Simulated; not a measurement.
# NbRu, LDA +U: a self-consistent calculation at fixed positions

Program: an electronic-structure code (development build), plane waves with its own PAW datasets. The cell is a known structure type with other elements put in, then strained and with its atoms displaced. It was generated, and needn't be a real material.

## Input

Lengths are in Å, energies in eV and positions fractional. Keys for the starting density, mixing and convergence are left out.

```yaml
crystal:
  lattice:
    - [3.070814, 0.018915, -0.009858]
    - [0.018915, 3.075179, 0.01413]
    - [-0.011001, 0.015768, 3.437284]
  atoms:
    - { symbol: Nb, position: [0.49254, 0.466545, 0.48514], spin: 1, spin_axis: [0.20157, 0.11774, -0.97237] }
    - { symbol: Ru, position: [0.073112, 0.995715, 0.082671], spin: 2, spin_axis: [-0.31453, 0.1396, 0.93893] }
kpoints:
  mp_grid: { grid: [6, 6, 5], shift: [0.0, 0.0, 0.5] }
magnetization:
  noncollinear: true
  spin_orbit: false
scf:
  occupations: { method: fermi_dirac }
hamiltonian:
  pseudopotentials: { kind: paw }
  xc: lda
  hubbard:
    projectors: all-electron-ortho-atomic
    sites:
      - { species: Nb, l: d, u_eff: 3.57 }
      - { species: Ru, l: d, u_eff: 0.6 }
basis:
  ecutwfc: 420
```

## Result

- Free energy: -10195.9194 eV per cell, -5097.9597 eV per atom (its zero depends on the PAW datasets)
- Energy extrapolated to zero smearing: -10195.8865 eV per cell
- Valence electrons: 29
- k-points at the start of the run: 180
- Spin: spinor wavefunctions, with every site's spin moment under 0.01 μB

Electrons near each atom are the smooth valence density's integral over a sphere (radii in Å: Nb 1.40, Ru 1.40). The spheres may overlap, only waves up to 11 Å⁻¹ are summed, and the values aren't ionic charges.

| Atom | Electrons |
|---|---|
| Nb 1 | 11.60 |
| Ru 2 | 15.49 |

Eigenvalues of the Hubbard occupation matrices (spin and orbital together):

- Nb 1 4d: 0.33 0.33 0.37 0.37 0.41 0.41 0.46 0.46 0.50 0.50
- Ru 2 4d: 0.63 0.63 0.70 0.70 0.77 0.77 0.77 0.78 0.79 0.79

Long-wave Fourier components of the smooth valence density, as its integral over the cell times exp(-iG·r), in electrons:

| h k l | d, Å | Re | Im |
|---|---|---|---|
| 0 0 1 | 3.437 | 1.64 | -6.16 |
| 0 1 0 | 3.075 | 3.13 | -1.20 |
| 1 0 0 | 3.071 | 1.94 | -4.78 |
| 0 1 1 | 2.302 | 10.7 | -1.96 |
| 1 0 -1 | 2.297 | 11.8 | 0.21 |
| 1 0 1 | 2.283 | 8.47 | -5.18 |
| 0 1 -1 | 2.281 | 10.6 | 4.20 |
| 1 1 0 | 2.186 | 10.2 | -1.69 |
| 1 -1 0 | 2.159 | 9.95 | -3.74 |
| 1 1 1 | 1.846 | -0.12 | -5.11 |
| 1 1 -1 | 1.843 | 1.80 | -0.08 |
| 1 -1 -1 | 1.838 | 1.86 | 0.95 |
| 1 -1 1 | 1.819 | -0.49 | -3.82 |
| 0 0 2 | 1.719 | 4.69 | -3.15 |

This state isn't known to be the ground state.
